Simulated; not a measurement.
# SnF2N2H5, PBE: a self-consistent calculation at fixed positions

Program: an electronic-structure code (development build), plane waves with its own PAW datasets. The cell is a crystal's, with a point defect. It was generated, and needn't be a real material.

## Input

Lengths are in Å, energies in eV and positions fractional. Keys for the starting density, mixing and convergence are left out.

```yaml
crystal:
  lattice:
    - [0.030402, 3.227607, -0.035678]
    - [5.309244, -1.56377, -0.040592]
    - [1.412548, 0.066066, -4.869818]
  atoms:
    - { symbol: Sn, position: [0.985571, 0.984131, 0.016162] }
    - { symbol: F, position: [0.888821, 0.760789, 0.774692] }
    - { symbol: F, position: [0.139094, 0.24634, 0.231736] }
    - { symbol: "N", position: [0.595826, 0.244702, 0.771877] }
    - { symbol: "N", position: [0.346007, 0.758462, 0.267069] }
    - { symbol: H, position: [0.570438, 0.20314, 0.581459] }
    - { symbol: H, position: [0.399115, 0.785959, 0.442265] }
    - { symbol: H, position: [0.71082, 0.41111, 0.783621] }
    - { symbol: H, position: [0.285228, 0.580658, 0.245835] }
    - { symbol: H, position: [0.338116, 0.585663, 0.815611] }
kpoints:
  mp_grid: { grid: [6, 4, 4], shift: [0.5, 0.0, 0.0] }
magnetization:
  spin_polarized: false
scf:
  occupations: { method: fermi_dirac }
  lower_state_search: "off"
hamiltonian:
  pseudopotentials: { kind: paw }
  xc: pbe
basis:
  ecutwfc: 420
```

## Result

- Free energy: -8486.9190 eV per cell, -848.6919 eV per atom (its zero depends on the PAW datasets)
- Energy extrapolated to zero smearing: -8486.8924 eV per cell
- Valence electrons: 43
- k-points at the start of the run: 48
- Spin: not polarised

Electrons near each atom are the smooth valence density's integral over a sphere (radii in Å: Sn 1.40, F 0.96, N 1.02, H 0.66). The spheres may overlap, only waves up to 11 Å⁻¹ are summed, and the values aren't ionic charges.

| Atom | Electrons |
|---|---|
| Sn 1 | 12.65 |
| F 2 | 6.72 |
| F 3 | 6.72 |
| N 4 | 5.37 |
| N 5 | 5.43 |
| H 6 | 0.89 |
| H 7 | 1.08 |
| H 8 | 1.18 |
| H 9 | 1.01 |
| H 10 | 0.50 |

Long-wave Fourier components of the smooth valence density, as its integral over the cell times exp(-iG·r), in electrons:

| h k l | d, Å | Re | Im |
|---|---|---|---|
| 0 1 0 | 5.097 | 10.3 | 1.40 |
| 0 0 1 | 4.853 | 11.8 | -0.33 |
| 0 1 1 | 4.167 | 6.42 | -1.15 |
| 0 1 -1 | 3.096 | 10.7 | 1.30 |
| 1 0 0 | 3.087 | 9.53 | -1.56 |
| 1 -1 0 | 3.066 | 10.1 | -0.94 |
| 1 0 1 | 2.742 | -3.59 | -0.07 |
| 1 -1 -1 | 2.673 | -2.77 | -0.20 |
| 0 2 1 | 2.584 | 6.05 | 0.91 |
| 0 2 0 | 2.549 | -9.23 | 1.47 |
| 1 -1 1 | 2.518 | 19.5 | -1.03 |
| 0 1 2 | 2.487 | 4.20 | -1.05 |
| 1 0 -1 | 2.486 | 19.5 | 2.33 |
| 0 0 2 | 2.427 | -8.85 | 0.85 |

This state isn't known to be the ground state.
